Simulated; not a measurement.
# BiS2, r2SCAN: a self-consistent calculation at fixed positions

Program: an electronic-structure code (development build), plane waves with its own PAW datasets. The cell is a crystal's, with a point defect. It was generated, and needn't be a real material.

## Input

Lengths are in Å, energies in eV and positions fractional. Keys for the starting density, mixing and convergence are left out.

```yaml
crystal:
  lattice:
    - [1.972224, 3.468959, -0.007817]
    - [-2.06669, 3.523499, -0.009749]
    - [0.034922, -2.348835, 7.261721]
  atoms:
    - { symbol: Bi, position: [0.011116, 0.973743, 0.9924] }
    - { symbol: S, position: [0.240855, 0.277661, 0.779848] }
    - { symbol: S, position: [0.730717, 0.74341, 0.200058] }
kpoints:
  mp_grid: { grid: [5, 5, 3], shift: [0.0, 0.0, 0.5] }
magnetization:
  spin_polarized: false
scf:
  occupations: { method: fermi_dirac, width: 0.0772 }
  lower_state_search: "off"
hamiltonian:
  pseudopotentials: { kind: paw }
  xc: r2scan
basis:
  ecutwfc: 500
```

## Result

- Free energy: -14222.7485 eV per cell, -4740.9162 eV per atom (its zero depends on the PAW datasets)
- Energy extrapolated to zero smearing: -14222.7173 eV per cell
- Valence electrons: 27
- k-points at the start of the run: 38
- Spin: not polarised

Electrons near each atom are the smooth valence density's integral over a sphere (radii in Å: Bi 1.40, S 1.32). The spheres may overlap, only waves up to 11 Å⁻¹ are summed, and the values aren't ionic charges.

| Atom | Electrons |
|---|---|
| Bi 1 | 12.62 |
| S 2 | 5.15 |
| S 3 | 5.16 |

Long-wave Fourier components of the smooth valence density, as its integral over the cell times exp(-iG·r), in electrons:

| h k l | d, Å | Re | Im |
|---|---|---|---|
| 0 0 1 | 7.256 | 15.5 | 0.79 |
| 0 0 2 | 3.628 | 3.48 | 0.16 |
| 0 1 0 | 3.490 | 8.15 | 1.48 |
| 1 1 -1 | 3.454 | 8.17 | 0.43 |
| 1 0 0 | 3.413 | 8.57 | -0.60 |
| 0 1 -1 | 3.368 | 2.54 | 1.82 |
| 1 1 0 | 3.323 | 2.52 | 0.68 |
| 1 0 -1 | 3.296 | 2.62 | -1.16 |
| 0 1 1 | 2.962 | 12.3 | 1.58 |
| 1 1 -2 | 2.948 | 12.4 | -0.50 |
| 1 0 1 | 2.915 | 12.3 | 0.57 |
| 0 1 -2 | 2.750 | 5.34 | 0.83 |
| 1 1 1 | 2.719 | 5.23 | 0.85 |
| 1 0 -2 | 2.709 | 4.89 | -1.08 |

This state isn't known to be the ground state.
